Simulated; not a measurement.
# K2OsBr5, HSE06: a self-consistent calculation at fixed positions

Program: an electronic-structure code (development build), plane waves with its own PAW datasets. The cell is a crystal's, with a point defect. It was generated, and needn't be a real material.

## Input

Lengths are in Å, energies in eV and positions fractional. Keys for the starting density, mixing and convergence are left out.

```yaml
crystal:
  lattice:
    - [0.03716, 4.97255, 4.954149]
    - [5.191454, -0.082051, 5.073361]
    - [5.121133, 5.021441, -0.01173]
  atoms:
    - { symbol: K, position: [0.259645, 0.185936, 0.27942] }
    - { symbol: K, position: [0.73014, 0.809314, 0.723031] }
    - { symbol: Os, position: [0.99996, 0.019493, 0.011221] }
    - { symbol: Br, position: [0.70525, 0.244057, 0.229986] }
    - { symbol: Br, position: [0.186134, 0.768217, 0.728888] }
    - { symbol: Br, position: [0.804632, 0.26534, 0.717424] }
    - { symbol: Br, position: [0.295511, 0.268189, 0.73736] }
    - { symbol: Br, position: [0.732194, 0.700727, 0.289316] }
kpoints:
  mp_grid: { grid: [2, 2, 2], shift: [0, 0, 0] }
magnetization:
  spin_polarized: false
scf:
  occupations: { method: fermi_dirac }
hamiltonian:
  pseudopotentials: { kind: paw }
  xc: hse06
total_charge: 1
basis:
  ecutwfc: 420
```

## Result

The hybrid ran on the mesh above. Its free energy and density were then corrected to a 3×3×3 mesh, by adding the change that a PBE run showed between the two meshes.

- Free energy: -28395.9978 eV per cell, -3549.4997 eV per atom (its zero depends on the PAW datasets)
- Valence electrons: 68
- k-points at the start of the run: 8
- Spin: not polarised

Electrons near each atom are the smooth valence density's integral over a sphere (radii in Å: K 1.40, Os 1.40, Br 1.40). The spheres may overlap, only waves up to 11 Å⁻¹ are summed, and the values aren't ionic charges.

| Atom | Electrons |
|---|---|
| K 1 | 7.80 |
| K 2 | 7.80 |
| Os 3 | 14.34 |
| Br 4 | 6.13 |
| Br 5 | 5.98 |
| Br 6 | 6.05 |
| Br 7 | 5.95 |
| Br 8 | 5.95 |

Long-wave Fourier components of the smooth valence density, as its integral over the cell times exp(-iG·r), in electrons:

| h k l | d, Å | Re | Im |
|---|---|---|---|
| 0 1 0 | 5.953 | 16.9 | -7.34 |
| 0 0 1 | 5.845 | 7.80 | 4.86 |
| 1 1 1 | 5.824 | 10.1 | 3.33 |
| 1 0 0 | 5.767 | 12.3 | 5.65 |
| 0 1 1 | 5.137 | 4.01 | -2.79 |
| 1 0 1 | 5.037 | 13.3 | 2.49 |
| 1 1 0 | 5.018 | 4.00 | -1.43 |
| 1 2 1 | 3.628 | 9.75 | -7.06 |
| 1 -1 0 | 3.607 | 17.5 | -1.54 |
| 0 1 -1 | 3.602 | 16.9 | -1.90 |
| 1 1 2 | 3.585 | 18.9 | -7.29 |
| 1 0 -1 | 3.552 | 10.7 | -2.22 |
| 2 1 1 | 3.510 | 17.2 | 7.05 |
| 0 2 1 | 3.116 | 0.48 | -6.34 |

This state isn't known to be the ground state.
